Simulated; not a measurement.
# Cu4P3Ge4, r2SCAN: a self-consistent calculation at fixed positions

Program: an electronic-structure code (development build), plane waves with its own PAW datasets. The cell is a known structure type with other elements put in, at an estimated volume. It was generated, and needn't be a real material.

## Input

Lengths are in Å, energies in eV and positions fractional. Keys for the starting density, mixing and convergence are left out.

```yaml
crystal:
  lattice:
    - [0.0, 0.0, 4.001499]
    - [0.0, -6.342821, 0.0]
    - [6.643814, 3.171411, -2.000749]
  atoms:
    - { symbol: Cu, position: [0.3288, 0.1448, 0.6576] }
    - { symbol: Cu, position: [0.6712, 0.8552, 0.3424] }
    - { symbol: Cu, position: [0.3288, 0.5128, 0.6576] }
    - { symbol: Cu, position: [0.6712, 0.4872, 0.3424] }
    - { symbol: P, position: [0.1324, 0.1324, 0.2648] }
    - { symbol: P, position: [0.8676, 0.8676, 0.7352] }
    - { symbol: Ge, position: [0.217, 0.717, 0.434] }
    - { symbol: Ge, position: [0.783, 0.283, 0.566] }
    - { symbol: P, position: [0.0, 0.5, 0.0] }
    - { symbol: Ge, position: [0.5, 0.808, 0.0] }
    - { symbol: Ge, position: [0.5, 0.192, 0.0] }
kpoints:
  mp_grid: { grid: [5, 3, 3], shift: [0.5, 0.0, 0.5] }
magnetization:
  spin_polarized: false
scf:
  occupations: { method: fermi_dirac }
  lower_state_search: "off"
hamiltonian:
  pseudopotentials: { kind: paw }
  xc: r2scan
basis:
  ecutwfc: 500
```

## Result

- Free energy: -46007.8804 eV per cell, -4182.5346 eV per atom (its zero depends on the PAW datasets)
- Energy extrapolated to zero smearing: -46007.8093 eV per cell
- Valence electrons: 147
- k-points at the start of the run: 16
- Spin: not polarised

Electrons near each atom are the smooth valence density's integral over a sphere (radii in Å: Cu 1.40, P 1.39, Ge 1.40). The spheres may overlap, only waves up to 11 Å⁻¹ are summed, and the values aren't ionic charges.

| Atom | Electrons |
|---|---|
| Cu 1 | 18.82 |
| Cu 2 | 18.82 |
| Cu 3 | 18.82 |
| Cu 4 | 18.82 |
| P 5 | 4.05 |
| P 6 | 4.05 |
| Ge 7 | 13.15 |
| Ge 8 | 13.15 |
| P 9 | 4.14 |
| Ge 10 | 12.95 |
| Ge 11 | 12.95 |

Long-wave Fourier components of the smooth valence density, as its integral over the cell times exp(-iG·r), in electrons:

| h k l | d, Å | Re | Im |
|---|---|---|---|
| 0 0 1 | 6.644 | -33.7 | 0.00 |
| 0 1 0 | 5.724 | -8.39 | 0.00 |
| 0 1 -1 | 5.724 | -8.39 | 0.00 |
| 1 0 0 | 3.832 | -41.5 | 0.00 |
| 1 0 -1 | 3.832 | -41.5 | 0.00 |
| 0 1 1 | 3.631 | 38.9 | 0.00 |
| 0 1 -2 | 3.631 | 38.9 | 0.00 |
| 1 1 -1 | 3.384 | -1.07 | 0.00 |
| 1 -1 0 | 3.384 | -1.07 | 0.00 |
| 0 0 2 | 3.322 | 7.87 | 0.00 |
| 0 2 -1 | 3.171 | -29.4 | 0.00 |
| 1 1 0 | 3.016 | -4.18 | 0.00 |
| 1 1 -2 | 3.016 | -4.17 | 0.00 |
| 1 -1 1 | 3.016 | -4.18 | 0.00 |

This state isn't known to be the ground state.
